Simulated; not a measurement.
# CdF6S, PBE: a self-consistent calculation at fixed positions

Program: an electronic-structure code (development build), plane waves with its own PAW datasets. The cell is a known structure type with other elements put in, at an estimated volume. It was generated, and needn't be a real material.

## Input

Lengths are in Å, energies in eV and positions fractional. Keys for the starting density, mixing and convergence are left out.

```yaml
crystal:
  lattice:
    - [5.374103, 0.0, 0.0]
    - [-2.687052, 4.654112, 0.0]
    - [-2.687052, 1.551371, 4.739772]
  atoms:
    - { symbol: Cd, position: [0.5, 0.5, 0.5] }
    - { symbol: F, position: [0.421, 0.981, 0.249] }
    - { symbol: F, position: [0.019, 0.191, 0.249] }
    - { symbol: F, position: [0.809, 0.579, 0.249] }
    - { symbol: F, position: [0.579, 0.019, 0.751] }
    - { symbol: F, position: [0.981, 0.809, 0.751] }
    - { symbol: F, position: [0.191, 0.421, 0.751] }
    - { symbol: S, position: [0.0, 0.0, 0.0] }
kpoints:
  mp_grid: { grid: [4, 4, 4], shift: [0.0, 0.0, 0.5] }
magnetization:
  spin_polarized: false
scf:
  occupations: { method: methfessel_paxton, width: 0.0105 }
  lower_state_search: "off"
hamiltonian:
  pseudopotentials: { kind: paw }
  xc: pbe
basis:
  ecutwfc: 420
```

## Result

- Free energy: -14001.2646 eV per cell, -1750.1581 eV per atom (its zero depends on the PAW datasets)
- Energy extrapolated to zero smearing: -14001.2646 eV per cell
- Valence electrons: 68
- k-points at the start of the run: 12
- Spin: not polarised

Electrons near each atom are the smooth valence density's integral over a sphere (radii in Å: Cd 1.40, F 0.96, S 1.32). The spheres may overlap, only waves up to 11 Å⁻¹ are summed, and the values aren't ionic charges.

| Atom | Electrons |
|---|---|
| Cd 1 | 18.26 |
| F 2 | 6.57 |
| F 3 | 6.57 |
| F 4 | 6.57 |
| F 5 | 6.57 |
| F 6 | 6.57 |
| F 7 | 6.57 |
| S 8 | 4.81 |

Long-wave Fourier components of the smooth valence density, as its integral over the cell times exp(-iG·r), in electrons:

| h k l | d, Å | Re | Im |
|---|---|---|---|
| 0 0 1 | 4.740 | -12.4 | 0.00 |
| 0 1 0 | 4.423 | -6.55 | 0.00 |
| 1 -1 -1 | 4.423 | -6.55 | 0.00 |
| 1 0 0 | 4.423 | -6.55 | 0.00 |
| 0 1 1 | 3.894 | 14.3 | 0.00 |
| 1 0 -1 | 3.894 | 14.3 | 0.00 |
| 1 -1 0 | 3.894 | 14.3 | 0.00 |
| 0 1 -1 | 2.825 | 18.4 | 0.00 |
| 1 0 1 | 2.825 | 18.4 | 0.00 |
| 1 -1 -2 | 2.825 | 18.4 | 0.00 |
| 1 1 0 | 2.687 | 0.69 | 0.00 |
| 1 -2 -1 | 2.687 | 0.69 | 0.00 |
| 2 -1 -1 | 2.687 | 0.69 | 0.00 |
| 1 0 -2 | 2.427 | -14.7 | 0.00 |

This state isn't known to be the ground state.
